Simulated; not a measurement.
# MgK2Cl4, revPBE: a self-consistent calculation at fixed positions

Program: an electronic-structure code (development build), plane waves with its own PAW datasets. The cell is a known structure type with other elements put in, at an estimated volume. It was generated, and needn't be a real material.

## Input

Lengths are in Å, energies in eV and positions fractional. Keys for the starting density, mixing and convergence are left out.

```yaml
crystal:
  lattice:
    - [0.0, 4.840892, 0.0]
    - [4.840892, 0.0, 0.0]
    - [2.420446, 2.420446, -8.151171]
  atoms:
    - { symbol: Mg, position: [0.0, 0.0, 0.0] }
    - { symbol: K, position: [0.3513, 0.3513, 0.2974] }
    - { symbol: K, position: [0.6487, 0.6487, 0.7026] }
    - { symbol: Cl, position: [0.1472, 0.1472, 0.7056] }
    - { symbol: Cl, position: [0.8528, 0.8528, 0.2944] }
    - { symbol: Cl, position: [0.5, 0.0, 0.0] }
    - { symbol: Cl, position: [0.0, 0.5, 0.0] }
kpoints:
  mp_grid: { grid: [4, 4, 3], shift: [0.0, 0.0, 0.5] }
magnetization:
  spin_polarized: false
scf:
  occupations: { method: cold, width: 0.0921 }
  lower_state_search: "off"
hamiltonian:
  pseudopotentials: { kind: paw }
  xc: revpbe
basis:
  ecutwfc: 420
```

## Result

- Free energy: -9349.4716 eV per cell, -1335.6388 eV per atom (its zero depends on the PAW datasets)
- Energy extrapolated to zero smearing: -9349.4716 eV per cell
- Valence electrons: 56
- k-points at the start of the run: 17
- Spin: not polarised

Electrons near each atom are the smooth valence density's integral over a sphere (radii in Å: Mg 1.40, K 1.40, Cl 1.28). The spheres may overlap, only waves up to 11 Å⁻¹ are summed, and the values aren't ionic charges.

| Atom | Electrons |
|---|---|
| Mg 1 | 9.25 |
| K 2 | 7.80 |
| K 3 | 7.80 |
| Cl 4 | 6.28 |
| Cl 5 | 6.28 |
| Cl 6 | 6.33 |
| Cl 7 | 6.33 |

Long-wave Fourier components of the smooth valence density, as its integral over the cell times exp(-iG·r), in electrons:

| h k l | d, Å | Re | Im |
|---|---|---|---|
| 0 0 1 | 8.151 | 14.0 | 0.00 |
| 0 1 0 | 4.641 | 6.73 | 0.00 |
| 0 1 1 | 4.641 | 6.73 | 0.00 |
| 1 0 0 | 4.641 | 6.73 | 0.00 |
| 1 0 1 | 4.641 | 6.73 | 0.00 |
| 0 0 2 | 4.076 | -1.13 | 0.00 |
| 0 1 2 | 3.615 | 10.2 | 0.00 |
| 0 1 -1 | 3.615 | 10.2 | 0.00 |
| 1 0 2 | 3.615 | 10.2 | 0.00 |
| 1 0 -1 | 3.615 | 10.2 | 0.00 |
| 1 1 1 | 3.423 | 18.7 | 0.00 |
| 1 -1 0 | 3.423 | 18.7 | 0.00 |
| 1 1 0 | 3.156 | -5.69 | 0.00 |
| 1 1 2 | 3.156 | -5.69 | 0.00 |

This state isn't known to be the ground state.
